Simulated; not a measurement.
# Be2Pd, BLYP: a self-consistent calculation at fixed positions

Program: an electronic-structure code (development build), plane waves with its own PAW datasets. The cell is a crystal's, with a point defect. It was generated, and needn't be a real material.

## Input

Lengths are in Å, energies in eV and positions fractional. Keys for the starting density, mixing and convergence are left out.

```yaml
crystal:
  lattice:
    - [5.492618, -0.000397, -0.037851]
    - [-0.000199, 2.753808, 0.003323]
    - [-0.018926, 0.003323, 2.773137]
  atoms:
    - { symbol: Be, position: [0.00343, 0.987731, 0.012869] }
    - { symbol: Be, position: [0.499478, 0.002832, 0.984447] }
    - { symbol: Pd, position: [0.74223, 0.465783, 0.504003] }
kpoints:
  mp_grid: { grid: [4, 6, 6], shift: [0.5, 0.0, 0.5] }
magnetization:
  spin_polarized: false
scf:
  occupations: { method: fermi_dirac }
  lower_state_search: "off"
hamiltonian:
  pseudopotentials: { kind: paw }
  xc: blyp
basis:
  ecutwfc: 420
```

## Result

- Free energy: -7173.1086 eV per cell, -2391.0362 eV per atom (its zero depends on the PAW datasets)
- Energy extrapolated to zero smearing: -7173.0822 eV per cell
- Valence electrons: 22
- k-points at the start of the run: 72
- Spin: not polarised

Electrons near each atom are the smooth valence density's integral over a sphere (radii in Å: Be 1.31, Pd 1.40). The spheres may overlap, only waves up to 11 Å⁻¹ are summed, and the values aren't ionic charges.

| Atom | Electrons |
|---|---|
| Be 1 | 1.74 |
| Be 2 | 1.87 |
| Pd 3 | 17.64 |

Long-wave Fourier components of the smooth valence density, as its integral over the cell times exp(-iG·r), in electrons:

| h k l | d, Å | Re | Im |
|---|---|---|---|
| 1 0 0 | 5.492 | -0.77 | 15.6 |
| 0 0 1 | 2.773 | -10.1 | 0.29 |
| 0 1 0 | 2.754 | -9.82 | -2.32 |
| 2 0 0 | 2.746 | -9.90 | -1.08 |
| 1 0 -1 | 2.489 | 0.72 | -9.62 |
| 1 -1 0 | 2.462 | -1.61 | -9.44 |
| 1 0 1 | 2.462 | 0.22 | -9.59 |
| 1 1 0 | 2.462 | 2.52 | -9.19 |
| 2 0 -1 | 1.965 | 7.12 | 0.86 |
| 0 1 1 | 1.956 | 6.99 | 1.34 |
| 0 1 -1 | 1.952 | 6.89 | 1.67 |
| 2 -1 0 | 1.945 | 7.03 | -0.82 |
| 2 1 0 | 1.944 | 6.71 | 2.14 |
| 2 0 1 | 1.938 | 7.03 | 0.50 |

This state isn't known to be the ground state.
